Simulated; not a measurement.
# Ga4Te8Sr2, PBE: a self-consistent calculation at fixed positions

Program: an electronic-structure code (development build), plane waves with its own PAW datasets. The cell is a slab in vacuum. It was generated, and needn't be a real material.

## Input

Lengths are in Å, energies in eV and positions fractional. Keys for the starting density, mixing and convergence are left out.

```yaml
crystal:
  lattice:
    - [6.524069, 0.0, 0.0]
    - [0.212223, 11.77366, 0.0]
    - [0.0, 0.0, 22.2507519]
  atoms:
    - { symbol: Ga, position: [0.552753, 0.984474, 0.51926204] }
    - { symbol: Ga, position: [0.231975, 0.001796, 0.38200956] }
    - { symbol: Ga, position: [0.212503, 0.482981, 0.38460132] }
    - { symbol: Ga, position: [0.509002, 0.509773, 0.51199049] }
    - { symbol: Te, position: [0.640293, 0.669671, 0.56965622] }
    - { symbol: Te, position: [0.376965, 0.824609, 0.44261198] }
    - { symbol: Te, position: [0.603482, 0.357328, 0.57407603] }
    - { symbol: Te, position: [0.356143, 0.175265, 0.43737676] }
    - { symbol: Te, position: [0.346432, 0.008212, 0.61799044] }
    - { symbol: Te, position: [0.89523, 0.007501, 0.53125032] }
    - { symbol: Te, position: [0.601068, 0.491609, 0.39220008] }
    - { symbol: Te, position: [0.096312, 0.494139, 0.49632471] }
    - { symbol: Sr, position: [0.120002, 0.759726, 0.57766342] }
    - { symbol: Sr, position: [0.114686, 0.269227, 0.58061193] }
kpoints:
  mp_grid: { grid: [3, 2, 1], shift: [0.0, 0.0, 0.0] }
magnetization:
  spin_polarized: false
scf:
  occupations: { method: gaussian, width: 0.0798 }
  lower_state_search: "off"
hamiltonian:
  pseudopotentials: { kind: paw }
  xc: pbe
efield:
  axis: 3
  dipole_correction: true
basis:
  ecutwfc: 420
```

## Result

- Free energy: -78063.1490 eV per cell, -5575.9392 eV per atom (its zero depends on the PAW datasets)
- Energy extrapolated to zero smearing: -78063.1244 eV per cell
- Valence electrons: 200
- k-points at the start of the run: 4
- Spin: not polarised

Electrons near each atom are the smooth valence density's integral over a sphere (radii in Å: Ga 1.40, Te 1.40, Sr 1.40). The spheres may overlap, only waves up to 11 Å⁻¹ are summed, and the values aren't ionic charges.

| Atom | Electrons |
|---|---|
| Ga 1 | 12.14 |
| Ga 2 | 11.78 |
| Ga 3 | 11.78 |
| Ga 4 | 12.28 |
| Te 5 | 14.16 |
| Te 6 | 14.06 |
| Te 7 | 14.21 |
| Te 8 | 14.07 |
| Te 9 | 14.12 |
| Te 10 | 14.22 |
| Te 11 | 14.08 |
| Te 12 | 14.18 |
| Sr 13 | 7.95 |
| Sr 14 | 7.94 |

Long-wave Fourier components of the smooth valence density, as its integral over the cell times exp(-iG·r), in electrons:

| h k l | d, Å | Re | Im |
|---|---|---|---|
| 0 0 1 | 22.251 | -175 | 0.21 |
| 0 1 0 | 11.774 | -3.56 | -0.89 |
| 0 0 2 | 11.125 | 113 | -3.88 |
| 0 1 1 | 10.407 | 2.24 | 10.7 |
| 0 1 -1 | 10.407 | 5.50 | -11.0 |
| 0 1 2 | 8.086 | -1.47 | -11.4 |
| 0 1 -2 | 8.086 | -6.95 | 16.5 |
| 0 0 3 | 7.417 | -40.1 | 12.0 |
| 1 0 0 | 6.523 | -43.0 | -33.1 |
| 0 1 3 | 6.276 | 0.45 | 2.00 |
| 0 1 -3 | 6.276 | 6.53 | -12.0 |
| 1 0 1 | 6.260 | 21.4 | 27.2 |
| 1 0 -1 | 6.260 | 52.8 | 23.2 |
| 0 2 0 | 5.887 | 58.6 | 7.25 |

This state isn't known to be the ground state.
